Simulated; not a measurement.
# Lu2Si2Al, LDA: a self-consistent calculation at fixed positions

Program: an electronic-structure code (development build), plane waves with its own PAW datasets. The cell is strained, with displaced atoms. It was generated, and needn't be a real material.

## Input

Lengths are in Å, energies in eV and positions fractional. Keys for the starting density, mixing and convergence are left out.

```yaml
crystal:
  lattice:
    - [-0.021044, -0.001594, 3.991869]
    - [4.135909, -2.838005, 1.97493]
    - [4.155425, 2.835733, -2.019195]
  atoms:
    - { symbol: Lu, position: [0.514804, 0.703365, 0.718888] }
    - { symbol: Lu, position: [0.497708, 0.291677, 0.291814] }
    - { symbol: Si, position: [0.815394, 0.710178, 0.313198] }
    - { symbol: Si, position: [0.226023, 0.284842, 0.705805] }
    - { symbol: Al, position: [0.997412, 0.00532, 0.004419] }
kpoints:
  mp_grid: { grid: [6, 4, 4], shift: [0.0, 0.5, 0.5] }
magnetization:
  spin_polarized: false
scf:
  occupations: { method: fermi_dirac, width: 0.0162 }
  lower_state_search: "off"
hamiltonian:
  pseudopotentials: { kind: paw }
  xc: lda
basis:
  ecutwfc: 420
```

## Result

- Free energy: -30719.8074 eV per cell, -6143.9615 eV per atom (its zero depends on the PAW datasets)
- Energy extrapolated to zero smearing: -30719.8067 eV per cell
- Valence electrons: 61
- k-points at the start of the run: 48
- Spin: not polarised

Electrons near each atom are the smooth valence density's integral over a sphere (radii in Å: Lu 1.40, Si 1.40, Al 1.40). The spheres may overlap, only waves up to 11 Å⁻¹ are summed, and the values aren't ionic charges.

| Atom | Electrons |
|---|---|
| Lu 1 | 23.02 |
| Lu 2 | 23.02 |
| Si 3 | 3.60 |
| Si 4 | 3.61 |
| Al 5 | 2.20 |

Long-wave Fourier components of the smooth valence density, as its integral over the cell times exp(-iG·r), in electrons:

| h k l | d, Å | Re | Im |
|---|---|---|---|
| 0 1 0 | 4.683 | -11.1 | -0.25 |
| 0 0 1 | 4.680 | -9.58 | 0.37 |
| 0 1 1 | 4.146 | -29.7 | 0.37 |
| 1 0 -1 | 3.612 | 8.15 | 0.24 |
| 1 1 0 | 3.582 | 5.99 | 0.18 |
| 1 1 -1 | 3.266 | -34.5 | -0.39 |
| 1 0 0 | 3.263 | -34.5 | 1.33 |
| 0 1 -1 | 2.836 | 31.9 | 1.50 |
| 1 0 -2 | 2.576 | 27.8 | 0.76 |
| 1 -1 -1 | 2.575 | 26.7 | -0.57 |
| 1 2 0 | 2.555 | 27.5 | -0.25 |
| 1 1 1 | 2.553 | 28.4 | -1.68 |
| 0 2 1 | 2.485 | 21.3 | -0.06 |
| 0 1 2 | 2.484 | 19.9 | -1.01 |

This state isn't known to be the ground state.
